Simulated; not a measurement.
# Nd2Ti2S2O5, PBE: a self-consistent calculation at fixed positions

Program: an electronic-structure code (development build), plane waves with its own PAW datasets. The cell is strained, with displaced atoms. It was generated, and needn't be a real material.

## Input

Lengths are in Å, energies in eV and positions fractional. Keys for the starting density, mixing and convergence are left out.

```yaml
crystal:
  lattice:
    - [-0.012378, 4.00565, -0.003256]
    - [3.970761, -0.012378, 0.006226]
    - [1.960538, 2.006391, -11.949174]
  atoms:
    - { symbol: Nd, position: [0.336748, 0.341088, 0.324728] }
    - { symbol: Nd, position: [0.655116, 0.675748, 0.666317] }
    - { symbol: Ti, position: [0.076999, 0.090259, 0.842549] }
    - { symbol: Ti, position: [0.931982, 0.941504, 0.159886] }
    - { symbol: S, position: [0.193597, 0.224689, 0.592002] }
    - { symbol: S, position: [0.794764, 0.807088, 0.405899] }
    - { symbol: O, position: [0.578377, 0.094775, 0.802772] }
    - { symbol: O, position: [0.097471, 0.613205, 0.802453] }
    - { symbol: O, position: [0.410668, 0.910701, 0.191426] }
    - { symbol: O, position: [0.899859, 0.414946, 0.193093] }
    - { symbol: O, position: [0.00105, 0.01162, 0.996833] }
kpoints:
  mp_grid: { grid: [5, 5, 2], shift: [0.5, 0.5, 0.5] }
magnetization:
  spin_polarized: false
scf:
  occupations: { method: fermi_dirac }
  lower_state_search: "off"
hamiltonian:
  pseudopotentials: { kind: paw }
  xc: pbe
basis:
  ecutwfc: 420
```

## Result

- Free energy: -24317.6859 eV per cell, -2210.6987 eV per atom (its zero depends on the PAW datasets)
- Energy extrapolated to zero smearing: -24317.0496 eV per cell
- Valence electrons: 94
- k-points at the start of the run: 25
- Spin: not polarised

Electrons near each atom are the smooth valence density's integral over a sphere (radii in Å: Nd 1.40, Ti 1.40, S 1.32, O 0.95). The spheres may overlap, only waves up to 11 Å⁻¹ are summed, and the values aren't ionic charges.

| Atom | Electrons |
|---|---|
| Nd 1 | 11.43 |
| Nd 2 | 11.41 |
| Ti 3 | 11.42 |
| Ti 4 | 11.30 |
| S 5 | 5.33 |
| S 6 | 5.32 |
| O 7 | 5.65 |
| O 8 | 5.65 |
| O 9 | 5.66 |
| O 10 | 5.67 |
| O 11 | 5.64 |

Long-wave Fourier components of the smooth valence density, as the integral over the cell of the density times exp(-iG·r), in electrons:

| h k l | d, Å | Re | Im |
|---|---|---|---|
| 0 0 1 | 11.951 | 4.31 | -0.25 |
| 0 0 2 | 5.975 | -28.1 | -0.82 |
| 0 0 3 | 3.983 | -10.7 | 1.35 |
| 1 0 1 | 3.951 | 14.0 | -1.04 |
| 1 0 0 | 3.950 | 12.9 | -0.88 |
| 0 1 0 | 3.919 | 13.9 | -1.04 |
| 0 1 1 | 3.915 | 12.8 | -1.20 |
| 1 0 2 | 3.581 | 16.8 | 1.32 |
| 1 0 -1 | 3.576 | 16.1 | -0.31 |
| 0 1 -1 | 3.558 | 17.6 | -1.50 |
| 0 1 2 | 3.549 | 15.5 | 0.08 |
| 1 0 3 | 3.073 | -8.15 | 0.85 |
| 1 0 -2 | 3.068 | -6.74 | 0.41 |
| 0 1 -2 | 3.059 | -7.35 | -0.09 |

This state isn't known to be the ground state. Spin polarisation was switched off, and a magnetic state may lie much lower.
